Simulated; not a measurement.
# K2MnSe2O6, LDA with spin-orbit coupling: a self-consistent calculation at fixed positions

Program: an electronic-structure code (development build), plane waves with its own PAW datasets. The cell is strained, with displaced atoms. It was generated, and needn't be a real material.

## Input

Lengths are in Å, energies in eV and positions fractional. Keys for the starting density, mixing and convergence are left out.

```yaml
crystal:
  lattice:
    - [2.822898, 4.724812, -0.083527]
    - [-2.846689, 4.738548, -0.009326]
    - [-0.074297, -3.213861, 6.184673]
  atoms:
    - { symbol: K, position: [0.199136, 0.19676, 0.592855] }
    - { symbol: K, position: [0.809433, 0.80324, 0.414697] }
    - { symbol: Mn, position: [0.001191, 0.002227, 0.999466] }
    - { symbol: Se, position: [0.626523, 0.630285, 0.882518] }
    - { symbol: Se, position: [0.367688, 0.377389, 0.119166] }
    - { symbol: O, position: [0.746086, 0.286762, 0.774684] }
    - { symbol: O, position: [0.74836, 0.755697, 0.775031] }
    - { symbol: O, position: [0.274161, 0.746316, 0.771543] }
    - { symbol: O, position: [0.254092, 0.723022, 0.224737] }
    - { symbol: O, position: [0.733891, 0.248339, 0.228212] }
    - { symbol: O, position: [0.255369, 0.250201, 0.228436] }
kpoints:
  mp_grid: { grid: [4, 4, 3], shift: [0.0, 0.5, 0.0] }
magnetization:
  noncollinear: true
  spin_orbit: true
scf:
  occupations: { method: fermi_dirac }
hamiltonian:
  pseudopotentials: { kind: paw_fr }
  xc: lda
basis:
  ecutwfc: 420
```

## Result

- Free energy: -20928.8117 eV per cell, -1902.6192 eV per atom (its zero depends on the PAW datasets)
- Energy extrapolated to zero smearing: -20928.6818 eV per cell
- Valence electrons: 101
- k-points at the start of the run: 24
- Spin: spinor wavefunctions, with every site's spin moment under 0.01 μB

Electrons near each atom are the smooth valence density's integral over a sphere (radii in Å: K 1.40, Mn 1.40, Se 1.40, O 0.95). The spheres may overlap, only waves up to 11 Å⁻¹ are summed, and the values aren't ionic charges.

| Atom | Electrons |
|---|---|
| K 1 | 7.85 |
| K 2 | 7.85 |
| Mn 3 | 14.28 |
| Se 4 | 17.38 |
| Se 5 | 17.23 |
| O 6 | 5.77 |
| O 7 | 5.76 |
| O 8 | 5.76 |
| O 9 | 5.76 |
| O 10 | 5.69 |
| O 11 | 5.79 |

Long-wave Fourier components of the smooth valence density, as its integral over the cell times exp(-iG·r), in electrons:

| h k l | d, Å | Re | Im |
|---|---|---|---|
| 0 0 1 | 6.151 | 26.5 | 0.22 |
| 0 1 0 | 4.727 | -3.31 | 0.32 |
| 1 0 0 | 4.654 | -2.63 | -0.48 |
| 1 1 -1 | 4.604 | -3.05 | -0.27 |
| 1 0 -1 | 4.353 | 11.7 | 0.13 |
| 0 1 -1 | 4.287 | 11.5 | 0.00 |
| 1 1 0 | 4.177 | 11.3 | -0.08 |
| 0 1 1 | 3.372 | -19.0 | 0.34 |
| 1 1 -2 | 3.336 | -18.7 | -0.02 |
| 1 0 1 | 3.290 | -18.6 | -0.47 |
| 0 0 2 | 3.076 | -8.96 | -0.02 |
| 1 0 -2 | 2.985 | 38.5 | 0.49 |
| 0 1 -2 | 2.925 | 37.1 | 0.15 |
| 1 1 1 | 2.883 | 36.7 | -0.86 |

A later search on this cell and these settings reached a lower state, so the state above isn't the ground state.
